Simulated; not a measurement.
# Sn3, PBE: a self-consistent calculation at fixed positions

Program: an electronic-structure code (development build), plane waves with its own PAW datasets. The cell is a crystal's, with a point defect. It was generated, and needn't be a real material.

## Input

Lengths are in Å, energies in eV and positions fractional. Keys for the starting density, mixing and convergence are left out.

```yaml
crystal:
  lattice:
    - [4.691381, 0.017825, 0.080605]
    - [0.017825, 4.737557, 0.082755]
    - [0.080605, 0.082755, 4.709934]
  atoms:
    - { symbol: Sn, position: [0.006616, 0.489617, 0.496777] }
    - { symbol: Sn, position: [0.511364, 0.995004, 0.49125] }
    - { symbol: Sn, position: [0.511428, 0.509247, 0.987951] }
kpoints:
  mp_grid: { grid: [4, 4, 4], shift: [0.5, 0.0, 0.0] }
magnetization:
  spin_polarized: false
scf:
  occupations: { method: fermi_dirac, width: 0.0751 }
  lower_state_search: "off"
hamiltonian:
  pseudopotentials: { kind: paw }
  xc: pbe
basis:
  ecutwfc: 420
```

## Result

- Free energy: -18072.2526 eV per cell, -6024.0842 eV per atom (its zero depends on the PAW datasets)
- Energy extrapolated to zero smearing: -18072.2380 eV per cell
- Valence electrons: 42
- k-points at the start of the run: 32
- Spin: not polarised

Electrons near each atom are the smooth valence density's integral over a sphere (radii in Å: Sn 1.40). The spheres may overlap, only waves up to 11 Å⁻¹ are summed, and the values aren't ionic charges.

| Atom | Electrons |
|---|---|
| Sn 1 | 12.06 |
| Sn 2 | 12.07 |
| Sn 3 | 12.07 |

Long-wave Fourier components of the smooth valence density, as its integral over the cell times exp(-iG·r), in electrons:

| h k l | d, Å | Re | Im |
|---|---|---|---|
| 0 1 0 | 4.735 | -10.8 | 0.26 |
| 0 0 1 | 4.706 | -10.8 | 0.00 |
| 1 0 0 | 4.689 | -10.8 | 1.10 |
| 0 1 1 | 3.398 | -8.92 | -0.17 |
| 1 0 1 | 3.380 | -8.87 | 0.01 |
| 1 1 0 | 3.343 | -8.86 | -1.00 |
| 1 -1 0 | 3.321 | -8.66 | 1.72 |
| 0 1 -1 | 3.281 | -8.62 | 1.76 |
| 1 0 -1 | 3.266 | -8.59 | 0.71 |
| 1 1 1 | 2.791 | 22.8 | 0.03 |
| 1 -1 -1 | 2.714 | 22.0 | -2.75 |
| 1 -1 1 | 2.713 | 22.1 | -0.53 |
| 1 1 -1 | 2.664 | 21.6 | -2.15 |
| 0 2 0 | 2.368 | 19.1 | 0.49 |

This state isn't known to be the ground state.
